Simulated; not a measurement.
# NZr, PBE: a self-consistent calculation at fixed positions

Program: an electronic-structure code (development build), plane waves with its own PAW datasets. The cell is a known structure type with other elements put in, at an estimated volume. It was generated, and needn't be a real material.

## Input

Lengths are in Å, energies in eV and positions fractional. Keys for the starting density, mixing and convergence are left out.

```yaml
crystal:
  lattice:
    - [0.0, 2.174138, 2.174138]
    - [2.174138, 0.0, 2.174138]
    - [2.174138, 2.174138, 0.0]
  atoms:
    - { symbol: "N", position: [0.5, 0.5, 0.5] }
    - { symbol: Zr, position: [0.0, 0.0, 0.0] }
kpoints:
  mp_grid: { grid: [7, 7, 7], shift: [0.0, 0.0, 0.0] }
magnetization:
  spin_polarized: false
scf:
  occupations: { method: methfessel_paxton, width: 0.1191 }
  lower_state_search: "off"
hamiltonian:
  pseudopotentials: { kind: paw }
  xc: pbe
basis:
  ecutwfc: 420
```

## Result

- Free energy: -4570.7034 eV per cell, -2285.3517 eV per atom (its zero depends on the PAW datasets)
- Energy extrapolated to zero smearing: -4570.7035 eV per cell
- Valence electrons: 17
- k-points at the start of the run: 20
- Spin: not polarised

Electrons near each atom are the smooth valence density's integral over a sphere (radii in Å: N 1.02, Zr 1.40). The spheres may overlap, only waves up to 11 Å⁻¹ are summed, and the values aren't ionic charges.

| Atom | Electrons |
|---|---|
| N 1 | 5.20 |
| Zr 2 | 10.87 |

Long-wave Fourier components of the smooth valence density, as its integral over the cell times exp(-iG·r), in electrons:

| h k l | d, Å | Re | Im |
|---|---|---|---|
| 0 0 1 | 2.510 | 1.81 | 0.00 |
| 0 1 0 | 2.510 | 1.81 | 0.00 |
| 1 0 0 | 2.510 | 1.81 | 0.00 |
| 1 1 1 | 2.510 | 1.81 | 0.00 |
| 0 1 1 | 2.174 | 6.18 | 0.00 |
| 1 0 1 | 2.174 | 6.18 | 0.00 |
| 1 1 0 | 2.174 | 6.18 | 0.00 |
| 0 1 -1 | 1.537 | 2.68 | 0.00 |
| 1 0 -1 | 1.537 | 2.68 | 0.00 |
| 1 1 2 | 1.537 | 2.68 | 0.00 |
| 1 -1 0 | 1.537 | 2.68 | 0.00 |
| 1 2 1 | 1.537 | 2.68 | 0.00 |
| 2 1 1 | 1.537 | 2.68 | 0.00 |
| 0 1 2 | 1.311 | 0.09 | 0.00 |

This state isn't known to be the ground state.
